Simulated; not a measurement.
# Cl2SiSe4, r2SCAN: a self-consistent calculation at fixed positions

Program: an electronic-structure code (development build), plane waves with its own PAW datasets. The cell is a known structure type with other elements put in, at an estimated volume. It was generated, and needn't be a real material.

## Input

Lengths are in Å, energies in eV and positions fractional. Keys for the starting density, mixing and convergence are left out.

```yaml
crystal:
  lattice:
    - [0.0, 5.63448, 0.0]
    - [5.63448, 0.0, 0.0]
    - [2.81724, 2.81724, -5.585216]
  atoms:
    - { symbol: Cl, position: [0.25, 0.75, 0.5] }
    - { symbol: Si, position: [0.75, 0.25, 0.5] }
    - { symbol: Se, position: [0.8816, 0.3103, 0.7628] }
    - { symbol: Se, position: [0.6897, 0.6444, 0.2372] }
    - { symbol: Se, position: [0.3556, 0.9269, 0.7628] }
    - { symbol: Se, position: [0.0731, 0.1184, 0.2372] }
    - { symbol: Cl, position: [0.5, 0.5, 0.0] }
kpoints:
  mp_grid: { grid: [4, 4, 3], shift: [0.0, 0.0, 0.0] }
magnetization:
  spin_polarized: false
scf:
  occupations: { method: fermi_dirac }
  lower_state_search: "off"
hamiltonian:
  pseudopotentials: { kind: paw }
  xc: r2scan
basis:
  ecutwfc: 500
```

## Result

- Free energy: -24715.6671 eV per cell, -3530.8096 eV per atom (its zero depends on the PAW datasets)
- Energy extrapolated to zero smearing: -24715.5726 eV per cell
- Valence electrons: 82
- k-points at the start of the run: 26
- Spin: not polarised

Electrons near each atom are the smooth valence density's integral over a sphere (radii in Å: Cl 1.28, Si 1.40, Se 1.40). The spheres may overlap, only waves up to 11 Å⁻¹ are summed, and the values aren't ionic charges.

| Atom | Electrons |
|---|---|
| Cl 1 | 6.12 |
| Si 2 | 3.43 |
| Se 3 | 14.82 |
| Se 4 | 14.82 |
| Se 5 | 14.82 |
| Se 6 | 14.82 |
| Cl 7 | 6.13 |

Long-wave Fourier components of the smooth valence density, as its integral over the cell times exp(-iG·r), in electrons:

| h k l | d, Å | Re | Im |
|---|---|---|---|
| 0 0 1 | 5.585 | 1.85 | 0.00 |
| 0 1 0 | 5.031 | 3.44 | -2.14 |
| 0 1 1 | 5.031 | 3.44 | 2.14 |
| 1 0 0 | 5.031 | 3.44 | 2.14 |
| 1 0 1 | 5.031 | 3.44 | -2.14 |
| 1 1 1 | 3.984 | -0.26 | 0.00 |
| 1 -1 0 | 3.984 | -0.26 | 0.00 |
| 1 1 0 | 3.244 | 8.93 | -42.1 |
| 1 1 2 | 3.244 | 8.93 | 42.1 |
| 1 -1 1 | 3.244 | 8.93 | -42.1 |
| 1 -1 -1 | 3.244 | 8.93 | 42.1 |
| 0 1 2 | 3.107 | -9.58 | 7.40 |
| 0 1 -1 | 3.107 | -9.57 | -7.40 |
| 1 0 2 | 3.107 | -9.58 | -7.40 |

This state isn't known to be the ground state.
